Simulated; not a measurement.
# Ce2Pt2Si4, PBE: a self-consistent calculation at fixed positions

Program: an electronic-structure code (development build), plane waves with its own PAW datasets. The cell is a crystal's, with a point defect. It was generated, and needn't be a real material.

## Input

Lengths are in Å, energies in eV and positions fractional. Keys for the starting density, mixing and convergence are left out.

```yaml
crystal:
  lattice:
    - [4.29373, -0.0463, 0.043841]
    - [2.237122, -8.298886, 0.05716]
    - [-0.043329, 0.017867, -4.352918]
  atoms:
    - { symbol: Ce, position: [0.072053, 0.780773, 0.783387] }
    - { symbol: Ce, position: [0.899494, 0.220353, 0.265391] }
    - { symbol: Pt, position: [0.328578, 0.35086, 0.744305] }
    - { symbol: Si, position: [0.669654, 0.632292, 0.256023] }
    - { symbol: Si, position: [0.707595, 0.4884, 0.749617] }
    - { symbol: Si, position: [0.270429, 0.486029, 0.246644] }
    - { symbol: Pt, position: [0.42173, 0.089878, 0.769491] }
    - { symbol: Si, position: [0.485965, 0.915198, 0.239593] }
kpoints:
  mp_grid: { grid: [4, 2, 4], shift: [0.0, 0.5, 0.0] }
magnetization:
  spin_polarized: false
scf:
  occupations: { method: fermi_dirac }
  lower_state_search: "off"
hamiltonian:
  pseudopotentials: { kind: paw }
  xc: pbe
basis:
  ecutwfc: 420
```

## Result

- Free energy: -40744.2660 eV per cell, -5093.0332 eV per atom (its zero depends on the PAW datasets)
- Energy extrapolated to zero smearing: -40744.0591 eV per cell
- Valence electrons: 76
- k-points at the start of the run: 16
- Spin: not polarised

Electrons near each atom are the smooth valence density's integral over a sphere (radii in Å: Ce 1.40, Pt 1.40, Si 1.40). The spheres may overlap, only waves up to 11 Å⁻¹ are summed, and the values aren't ionic charges.

| Atom | Electrons |
|---|---|
| Ce 1 | 9.30 |
| Ce 2 | 9.35 |
| Pt 3 | 17.74 |
| Si 4 | 3.65 |
| Si 5 | 3.75 |
| Si 6 | 3.68 |
| Pt 7 | 17.41 |
| Si 8 | 3.41 |

Long-wave Fourier components of the smooth valence density, as the integral over the cell of the density times exp(-iG·r), in electrons:

| h k l | d, Å | Re | Im |
|---|---|---|---|
| 0 1 0 | 8.274 | 2.07 | -18.8 |
| 0 0 1 | 4.352 | 2.16 | 23.3 |
| 1 1 0 | 4.177 | -11.8 | 11.1 |
| 0 2 0 | 4.137 | -6.34 | 1.20 |
| 1 0 0 | 4.133 | -10.5 | -15.9 |
| 0 1 -1 | 3.865 | -5.38 | -1.41 |
| 0 1 1 | 3.839 | 9.21 | 4.40 |
| 1 2 0 | 3.424 | -4.40 | 3.44 |
| 1 -1 0 | 3.353 | 2.87 | -8.83 |
| 1 1 -1 | 3.046 | 16.1 | 15.5 |
| 1 0 -1 | 3.023 | -18.6 | 11.9 |
| 0 2 -1 | 3.011 | 4.21 | -2.06 |
| 0 2 1 | 2.986 | -3.65 | 0.12 |
| 1 1 1 | 2.982 | -17.5 | -13.6 |

This state isn't known to be the ground state. Spin polarisation was switched off, and a magnetic state may lie much lower.
